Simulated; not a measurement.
# F8Co2K2, PBE: a self-consistent calculation at fixed positions

Program: an electronic-structure code (development build), plane waves with its own PAW datasets. The cell is a known structure type with other elements put in, then strained and with its atoms displaced. It was generated, and needn't be a real material.

## Input

Lengths are in Å, energies in eV and positions fractional. Keys for the starting density, mixing and convergence are left out.

```yaml
crystal:
  lattice:
    - [-5.677181, 0.067488, -0.097621]
    - [0.070234, -0.069654, 4.061154]
    - [-0.049233, 7.259178, 1.909573]
  atoms:
    - { symbol: F, position: [0.701466, 0.581638, 0.939066] }
    - { symbol: F, position: [0.176603, 0.500098, 0.020888] }
    - { symbol: Co, position: [0.959733, 0.571635, 0.832242] }
    - { symbol: Co, position: [0.468102, 0.401283, 0.171637] }
    - { symbol: F, position: [0.993413, 0.05027, 0.844763] }
    - { symbol: F, position: [0.520034, 0.896587, 0.174028] }
    - { symbol: F, position: [0.291576, 0.686374, 0.660881] }
    - { symbol: F, position: [0.792884, 0.312401, 0.357238] }
    - { symbol: F, position: [0.824298, 0.705343, 0.63011] }
    - { symbol: F, position: [0.316872, 0.285776, 0.401488] }
    - { symbol: K, position: [0.531802, 0.097746, 0.692032] }
    - { symbol: K, position: [0.009005, 0.867666, 0.303714] }
kpoints:
  mp_grid: { grid: [3, 5, 3], shift: [0.0, 0.5, 0.5] }
magnetization:
  spin_polarized: false
scf:
  occupations: { method: fermi_dirac }
  lower_state_search: "off"
hamiltonian:
  pseudopotentials: { kind: paw }
  xc: pbe
basis:
  ecutwfc: 420
```

## Result

- Free energy: -19794.4838 eV per cell, -1649.5403 eV per atom (its zero depends on the PAW datasets)
- Energy extrapolated to zero smearing: -19794.3157 eV per cell
- Valence electrons: 108
- k-points at the start of the run: 23
- Spin: not polarised

Electrons near each atom are the smooth valence density's integral over a sphere (radii in Å: F 0.96, Co 1.39, K 1.40). The spheres may overlap, only waves up to 11 Å⁻¹ are summed, and the values aren't ionic charges.

| Atom | Electrons |
|---|---|
| F 1 | 6.79 |
| F 2 | 6.70 |
| Co 3 | 18.12 |
| Co 4 | 16.44 |
| F 5 | 6.65 |
| F 6 | 6.64 |
| F 7 | 6.64 |
| F 8 | 6.62 |
| F 9 | 6.75 |
| F 10 | 6.64 |
| K 11 | 7.97 |
| K 12 | 7.90 |

Long-wave Fourier components of the smooth valence density, as its integral over the cell times exp(-iG·r), in electrons:

| h k l | d, Å | Re | Im |
|---|---|---|---|
| 0 0 1 | 7.289 | 11.5 | 2.42 |
| 1 0 0 | 5.674 | 1.26 | 3.09 |
| 1 0 1 | 4.527 | -5.12 | 23.4 |
| 1 0 -1 | 4.429 | 9.12 | -21.6 |
| 0 1 0 | 3.943 | -22.8 | 3.67 |
| 0 1 1 | 3.876 | -32.7 | 2.31 |
| 0 0 2 | 3.645 | -21.4 | 3.47 |
| 1 -1 0 | 3.299 | 2.78 | -15.0 |
| 1 -1 -1 | 3.240 | -0.93 | 18.4 |
| 1 1 0 | 3.180 | -6.62 | 16.3 |
| 0 1 -1 | 3.167 | 3.27 | 4.79 |
| 1 1 1 | 3.162 | 2.06 | -17.7 |
| 1 0 2 | 3.099 | -6.78 | 30.1 |
| 0 1 2 | 3.065 | 0.71 | -4.21 |

This state isn't known to be the ground state.
